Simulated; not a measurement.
# O6PtK2H6, PBE: a self-consistent calculation at fixed positions

Program: an electronic-structure code (development build), plane waves with its own PAW datasets. The cell is a known structure type with other elements put in, then strained and with its atoms displaced. It was generated, and needn't be a real material.

## Input

Lengths are in Å, energies in eV and positions fractional. Keys for the starting density, mixing and convergence are left out.

```yaml
crystal:
  lattice:
    - [3.126648, 5.714163, 0.064311]
    - [-2.995948, 5.638703, 0.081688]
    - [-0.01417, 0.068738, 5.135717]
  atoms:
    - { symbol: O, position: [0.28335, 0.738077, 0.270944] }
    - { symbol: O, position: [0.984098, 0.299252, 0.25415] }
    - { symbol: O, position: [0.729761, 0.981833, 0.263822] }
    - { symbol: O, position: [0.699689, 0.274169, 0.739136] }
    - { symbol: O, position: [0.018996, 0.695301, 0.740328] }
    - { symbol: O, position: [0.277396, 0.025782, 0.769766] }
    - { symbol: Pt, position: [0.995603, 0.005302, 0.997885] }
    - { symbol: K, position: [0.329987, 0.331593, 0.000398] }
    - { symbol: K, position: [0.672581, 0.672908, 0.009674] }
    - { symbol: H, position: [0.352985, 0.802309, 0.40286] }
    - { symbol: H, position: [0.851204, 0.329705, 0.400951] }
    - { symbol: H, position: [0.809578, 0.855356, 0.410343] }
    - { symbol: H, position: [0.655861, 0.186448, 0.597638] }
    - { symbol: H, position: [0.141057, 0.652959, 0.604121] }
    - { symbol: H, position: [0.181877, 0.1642, 0.596119] }
kpoints:
  mp_grid: { grid: [4, 4, 4], shift: [0.5, 0.5, 0.5] }
magnetization:
  spin_polarized: false
scf:
  occupations: { method: fermi_dirac }
  lower_state_search: "off"
hamiltonian:
  pseudopotentials: { kind: paw }
  xc: pbe
basis:
  ecutwfc: 420
```

## Result

- Free energy: -19096.9655 eV per cell, -1273.1310 eV per atom (its zero depends on the PAW datasets)
- Energy extrapolated to zero smearing: -19096.9637 eV per cell
- Valence electrons: 78
- k-points at the start of the run: 32
- Spin: not polarised

Electrons near each atom are the smooth valence density's integral over a sphere (radii in Å: O 0.95, Pt 1.40, K 1.40, H 0.66). The spheres may overlap, only waves up to 11 Å⁻¹ are summed, and the values aren't ionic charges.

| Atom | Electrons |
|---|---|
| O 1 | 5.69 |
| O 2 | 5.64 |
| O 3 | 5.72 |
| O 4 | 5.67 |
| O 5 | 5.73 |
| O 6 | 5.60 |
| Pt 7 | 16.53 |
| K 8 | 7.95 |
| K 9 | 7.93 |
| H 10 | 0.90 |
| H 11 | 0.82 |
| H 12 | 0.96 |
| H 13 | 0.84 |
| H 14 | 1.04 |
| H 15 | 0.69 |

Long-wave Fourier components of the smooth valence density, as the integral over the cell of the density times exp(-iG·r), in electrons:

| h k l | d, Å | Re | Im |
|---|---|---|---|
| 1 1 0 | 5.674 | 13.3 | 0.50 |
| 1 0 0 | 5.442 | 15.3 | 0.30 |
| 0 1 0 | 5.334 | 14.8 | -0.73 |
| 0 0 1 | 5.134 | 23.9 | -0.21 |
| 1 1 1 | 3.858 | 1.90 | -1.33 |
| 1 1 -1 | 3.758 | 7.26 | -0.92 |
| 1 0 1 | 3.748 | 8.38 | -0.69 |
| 0 1 1 | 3.732 | 9.38 | -1.28 |
| 1 0 -1 | 3.721 | 3.80 | -0.09 |
| 0 1 -1 | 3.667 | 3.97 | -0.61 |
| 2 1 0 | 3.253 | 7.74 | 0.38 |
| 1 2 0 | 3.184 | 9.28 | -0.73 |
| 1 -1 0 | 3.061 | 7.76 | 0.23 |
| 2 2 0 | 2.837 | -2.01 | 0.73 |

This state isn't known to be the ground state.
